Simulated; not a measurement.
# Pd3S8As2, r2SCAN: a self-consistent calculation at fixed positions

Program: an electronic-structure code (development build), plane waves with its own PAW datasets. The cell is a known structure type with other elements put in, at an estimated volume. It was generated, and needn't be a real material.

## Input

Lengths are in Å, energies in eV and positions fractional. Keys for the starting density, mixing and convergence are left out.

```yaml
crystal:
  lattice:
    - [6.851433, 0.0, 0.0]
    - [-3.425717, 5.933515, 0.0]
    - [0.0, 0.0, 7.255343]
  atoms:
    - { symbol: Pd, position: [0.5, 0.0, 0.0] }
    - { symbol: Pd, position: [0.0, 0.5, 0.0] }
    - { symbol: Pd, position: [0.5, 0.5, 0.0] }
    - { symbol: S, position: [0.174, 0.826, 0.177] }
    - { symbol: S, position: [0.174, 0.348, 0.177] }
    - { symbol: S, position: [0.652, 0.826, 0.177] }
    - { symbol: S, position: [0.826, 0.174, 0.823] }
    - { symbol: S, position: [0.348, 0.174, 0.823] }
    - { symbol: S, position: [0.826, 0.652, 0.823] }
    - { symbol: As, position: [0.3333, 0.6667, 0.3] }
    - { symbol: As, position: [0.6667, 0.3333, 0.7] }
    - { symbol: S, position: [0.3333, 0.6667, 0.58] }
    - { symbol: S, position: [0.6667, 0.3333, 0.42] }
kpoints:
  mp_grid: { grid: [3, 3, 3], shift: [0.0, 0.0, 0.5] }
magnetization:
  spin_polarized: false
scf:
  occupations: { method: methfessel_paxton, width: 0.0665 }
  lower_state_search: "off"
hamiltonian:
  pseudopotentials: { kind: paw }
  xc: r2scan
basis:
  ecutwfc: 500
```

## Result

- Free energy: -37933.9388 eV per cell, -2917.9953 eV per atom (its zero depends on the PAW datasets)
- Energy extrapolated to zero smearing: -37933.9388 eV per cell
- Valence electrons: 132
- k-points at the start of the run: 10
- Spin: not polarised

Electrons near each atom are the smooth valence density's integral over a sphere (radii in Å: Pd 1.40, S 1.32, As 1.40). The spheres may overlap, only waves up to 11 Å⁻¹ are summed, and the values aren't ionic charges.

| Atom | Electrons |
|---|---|
| Pd 1 | 17.61 |
| Pd 2 | 17.61 |
| Pd 3 | 17.61 |
| S 4 | 5.61 |
| S 5 | 5.61 |
| S 6 | 5.61 |
| S 7 | 5.61 |
| S 8 | 5.61 |
| S 9 | 5.61 |
| As 10 | 15.19 |
| As 11 | 15.19 |
| S 12 | 5.43 |
| S 13 | 5.43 |

Long-wave Fourier components of the smooth valence density, as its integral over the cell times exp(-iG·r), in electrons:

| h k l | d, Å | Re | Im |
|---|---|---|---|
| 0 0 1 | 7.255 | 45.4 | 0.00 |
| 1 -1 0 | 5.934 | -30.7 | 0.00 |
| 0 1 0 | 5.934 | -30.7 | 0.00 |
| 1 0 0 | 5.934 | -30.7 | 0.00 |
| 1 -1 1 | 4.593 | 17.6 | 0.00 |
| 1 -1 -1 | 4.593 | -29.7 | 0.00 |
| 0 1 1 | 4.593 | 17.6 | 0.00 |
| 0 1 -1 | 4.593 | -29.7 | 0.00 |
| 1 0 1 | 4.593 | -29.7 | 0.00 |
| 1 0 -1 | 4.593 | 17.6 | 0.00 |
| 0 0 2 | 3.628 | 13.5 | 0.00 |
| 1 -2 0 | 3.426 | 8.85 | 0.00 |
| 2 -1 0 | 3.426 | 8.85 | 0.00 |
| 1 1 0 | 3.426 | 8.86 | 0.00 |

This state isn't known to be the ground state.
